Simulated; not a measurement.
# Yb4Ni4Rh2C2, PBE: a self-consistent calculation at fixed positions

Program: an electronic-structure code (development build), plane waves with its own PAW datasets. The cell is a known structure type with other elements put in, at an estimated volume. It was generated, and needn't be a real material.

## Input

Lengths are in Å, energies in eV and positions fractional. Keys for the starting density, mixing and convergence are left out.

```yaml
crystal:
  lattice:
    - [0.0, 5.84829162, 0.0]
    - [3.83357528, 0.0, 0.0]
    - [-3.83357426, 0.0, 8.60919097]
  atoms:
    - { symbol: Yb, position: [0.0, 0.80991, 0.30991] }
    - { symbol: Yb, position: [0.5, 0.80991, 0.80991] }
    - { symbol: Yb, position: [0.0, 0.19009, 0.69009] }
    - { symbol: Yb, position: [0.5, 0.19009, 0.19009] }
    - { symbol: Ni, position: [0.2956, 0.5, 0.5] }
    - { symbol: Ni, position: [0.7956, 0.5, 0.0] }
    - { symbol: Ni, position: [0.2044, 0.5, 0.0] }
    - { symbol: Ni, position: [0.7044, 0.5, 0.5] }
    - { symbol: Rh, position: [0.0, 0.0, 0.0] }
    - { symbol: Rh, position: [0.5, 0.0, 0.5] }
    - { symbol: C, position: [0.0, 0.5, 0.5] }
    - { symbol: C, position: [0.5, 0.5, 0.0] }
kpoints:
  mp_grid: { grid: [3, 5, 2], shift: [0.5, 0.0, 0.0] }
magnetization:
  spin_polarized: true
scf:
  occupations: { method: fermi_dirac }
hamiltonian:
  pseudopotentials: { kind: paw }
  xc: pbe
basis:
  ecutwfc: 420
```

## Result

- Free energy: -91847.8270 eV per cell, -7653.9856 eV per atom (its zero depends on the PAW datasets)
- Energy extrapolated to zero smearing: -91847.5145 eV per cell
- Valence electrons: 210
- k-points at the start of the run: 12
- Spin: collinear, with every site's spin moment under 0.01 μB

Electrons near each atom are the smooth valence density's integral over a sphere (radii in Å: Yb 1.40, Ni 1.38, Rh 1.40, C 1.06). The spheres may overlap, only waves up to 11 Å⁻¹ are summed, and the values aren't ionic charges.

| Atom | Electrons |
|---|---|
| Yb 1 | 22.10 |
| Yb 2 | 22.10 |
| Yb 3 | 22.10 |
| Yb 4 | 22.10 |
| Ni 5 | 18.64 |
| Ni 6 | 18.64 |
| Ni 7 | 18.64 |
| Ni 8 | 18.64 |
| Rh 9 | 16.62 |
| Rh 10 | 16.62 |
| C 11 | 4.11 |
| C 12 | 4.11 |

Long-wave Fourier components of the smooth valence density, as its integral over the cell times exp(-iG·r), in electrons:

| h k l | d, Å | Re | Im |
|---|---|---|---|
| 1 0 1 | 4.838 | 9.96 | 0.00 |
| 1 0 -1 | 4.838 | 9.96 | 0.00 |
| 0 0 2 | 4.305 | 38.7 | 0.00 |
| 0 1 0 | 3.502 | -13.3 | 0.00 |
| 0 1 -2 | 3.502 | -13.3 | 0.00 |
| 1 1 -1 | 3.206 | -56.4 | 0.00 |
| 1 -1 1 | 3.206 | -56.4 | 0.00 |
| 2 0 0 | 2.924 | 45.3 | 0.00 |
| 1 0 3 | 2.576 | 82.2 | 0.00 |
| 1 0 -3 | 2.576 | 82.2 | 0.00 |
| 1 1 1 | 2.571 | 51.6 | 0.00 |
| 1 1 -3 | 2.571 | 51.6 | 0.00 |
| 1 -1 3 | 2.571 | 51.6 | 0.00 |
| 1 -1 -1 | 2.571 | 51.6 | 0.00 |

This state isn't known to be the ground state.
